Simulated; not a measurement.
# FeSnCu2Se4, PBE: a self-consistent calculation at fixed positions

Program: an electronic-structure code (development build), plane waves with its own PAW datasets. The cell is a known structure type with other elements put in, at an estimated volume. It was generated, and needn't be a real material.

## Input

Lengths are in Å, energies in eV and positions fractional. Keys for the starting density, mixing and convergence are left out.

```yaml
crystal:
  lattice:
    - [0.0, 5.6477, 0.0]
    - [5.6477, 0.0, 0.0]
    - [2.82385, 2.82385, -5.546848]
  atoms:
    - { symbol: Fe, position: [0.0, 0.0, 0.0] }
    - { symbol: Sn, position: [0.5, 0.5, 0.0] }
    - { symbol: Cu, position: [0.25, 0.75, 0.5] }
    - { symbol: Cu, position: [0.75, 0.25, 0.5] }
    - { symbol: Se, position: [0.377, 0.377, 0.736] }
    - { symbol: Se, position: [0.623, 0.113, 0.264] }
    - { symbol: Se, position: [0.887, 0.887, 0.736] }
    - { symbol: Se, position: [0.113, 0.623, 0.264] }
kpoints:
  mp_grid: { grid: [4, 4, 3], shift: [0.0, 0.0, 0.5] }
magnetization:
  spin_polarized: false
scf:
  occupations: { method: fermi_dirac }
  lower_state_search: "off"
hamiltonian:
  pseudopotentials: { kind: paw }
  xc: pbe
basis:
  ecutwfc: 420
```

## Result

- Free energy: -45631.8316 eV per cell, -5703.9789 eV per atom (its zero depends on the PAW datasets)
- Energy extrapolated to zero smearing: -45631.6838 eV per cell
- Valence electrons: 132
- k-points at the start of the run: 17
- Spin: not polarised

Electrons near each atom are the smooth valence density's integral over a sphere (radii in Å: Fe 1.40, Sn 1.40, Cu 1.40, Se 1.40). The spheres may overlap, only waves up to 11 Å⁻¹ are summed, and the values aren't ionic charges.

| Atom | Electrons |
|---|---|
| Fe 1 | 15.50 |
| Sn 2 | 12.41 |
| Cu 3 | 18.64 |
| Cu 4 | 18.64 |
| Se 5 | 15.15 |
| Se 6 | 15.15 |
| Se 7 | 15.15 |
| Se 8 | 15.15 |

Long-wave Fourier components of the smooth valence density, as its integral over the cell times exp(-iG·r), in electrons:

| h k l | d, Å | Re | Im |
|---|---|---|---|
| 0 0 1 | 5.547 | -13.9 | 0.00 |
| 0 1 0 | 5.033 | 4.08 | 0.00 |
| 0 1 1 | 5.033 | 4.08 | 0.00 |
| 1 0 0 | 5.033 | 4.08 | 0.00 |
| 1 0 1 | 5.033 | 4.08 | 0.00 |
| 1 1 1 | 3.994 | -9.41 | 0.00 |
| 1 -1 0 | 3.994 | -9.41 | 0.00 |
| 1 1 0 | 3.241 | 50.6 | 45.4 |
| 1 1 2 | 3.241 | 50.6 | -45.4 |
| 1 -1 1 | 3.241 | 50.6 | 45.4 |
| 1 -1 -1 | 3.241 | 50.6 | -45.4 |
| 0 1 2 | 3.094 | 2.24 | 0.00 |
| 0 1 -1 | 3.094 | 2.24 | 0.00 |
| 1 0 2 | 3.094 | 2.24 | 0.00 |

This state isn't known to be the ground state.
